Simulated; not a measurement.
# LaBAl2Ru2, PBE0: a self-consistent calculation at fixed positions

Program: an electronic-structure code (development build), plane waves with its own PAW datasets. The cell is strained, with displaced atoms. It was generated, and needn't be a real material.

## Input

Lengths are in Å, energies in eV and positions fractional. Keys for the starting density, mixing and convergence are left out.

```yaml
crystal:
  lattice:
    - [4.134579, 0.035887, -0.020614]
    - [0.035887, 4.220414, -0.09824]
    - [-0.027717, -0.13209, 5.543394]
  atoms:
    - { symbol: La, position: [0.029567, 0.991705, 0.477474] }
    - { symbol: B, position: [0.029859, 0.015488, 0.978528] }
    - { symbol: Al, position: [0.540006, 0.529347, 0.238638] }
    - { symbol: Al, position: [0.508139, 0.460653, 0.772804] }
    - { symbol: Ru, position: [0.973522, 0.453929, 0.985683] }
    - { symbol: Ru, position: [0.50395, 0.992408, 0.994549] }
kpoints:
  mp_grid: { grid: [3, 3, 2], shift: [0, 0, 0] }
magnetization:
  spin_polarized: false
scf:
  occupations: { method: fermi_dirac, width: 0.057 }
hamiltonian:
  pseudopotentials: { kind: paw }
  xc: pbe0
basis:
  ecutwfc: 420
```

## Result

The hybrid ran on the mesh above. Its free energy and density were then corrected to a 4×4×3 mesh, by adding the change that a PBE run showed between the two meshes.

- Free energy: -19248.3390 eV per cell, -3208.0565 eV per atom (its zero depends on the PAW datasets)
- Valence electrons: 52
- k-points at the start of the run: 10
- Spin: not polarised

Electrons near each atom are the smooth valence density's integral over a sphere (radii in Å: La 1.40, B 1.15, Al 1.40, Ru 1.40). The spheres may overlap, only waves up to 11 Å⁻¹ are summed, and the values aren't ionic charges.

| Atom | Electrons |
|---|---|
| La 1 | 8.20 |
| B 2 | 3.42 |
| Al 3 | 2.62 |
| Al 4 | 2.78 |
| Ru 5 | 15.83 |
| Ru 6 | 15.72 |

Long-wave Fourier components of the smooth valence density, as its integral over the cell times exp(-iG·r), in electrons:

| h k l | d, Å | Re | Im |
|---|---|---|---|
| 0 0 1 | 5.539 | 22.4 | 0.89 |
| 0 1 0 | 4.216 | 6.16 | -2.90 |
| 1 0 0 | 4.134 | 5.27 | 1.23 |
| 0 1 -1 | 3.433 | -3.63 | -2.02 |
| 1 0 -1 | 3.328 | -3.27 | 2.51 |
| 1 0 1 | 3.298 | -3.43 | 2.72 |
| 0 1 1 | 3.281 | -2.09 | -3.93 |
| 1 1 0 | 2.977 | -12.2 | -5.66 |
| 1 -1 0 | 2.927 | -13.0 | 0.66 |
| 0 0 2 | 2.769 | 21.3 | 3.50 |
| 1 1 -1 | 2.667 | -18.4 | -2.73 |
| 1 -1 1 | 2.616 | -18.6 | 0.88 |
| 1 1 1 | 2.580 | -17.3 | -5.05 |
| 1 -1 -1 | 2.561 | -17.8 | 3.42 |

This state isn't known to be the ground state.
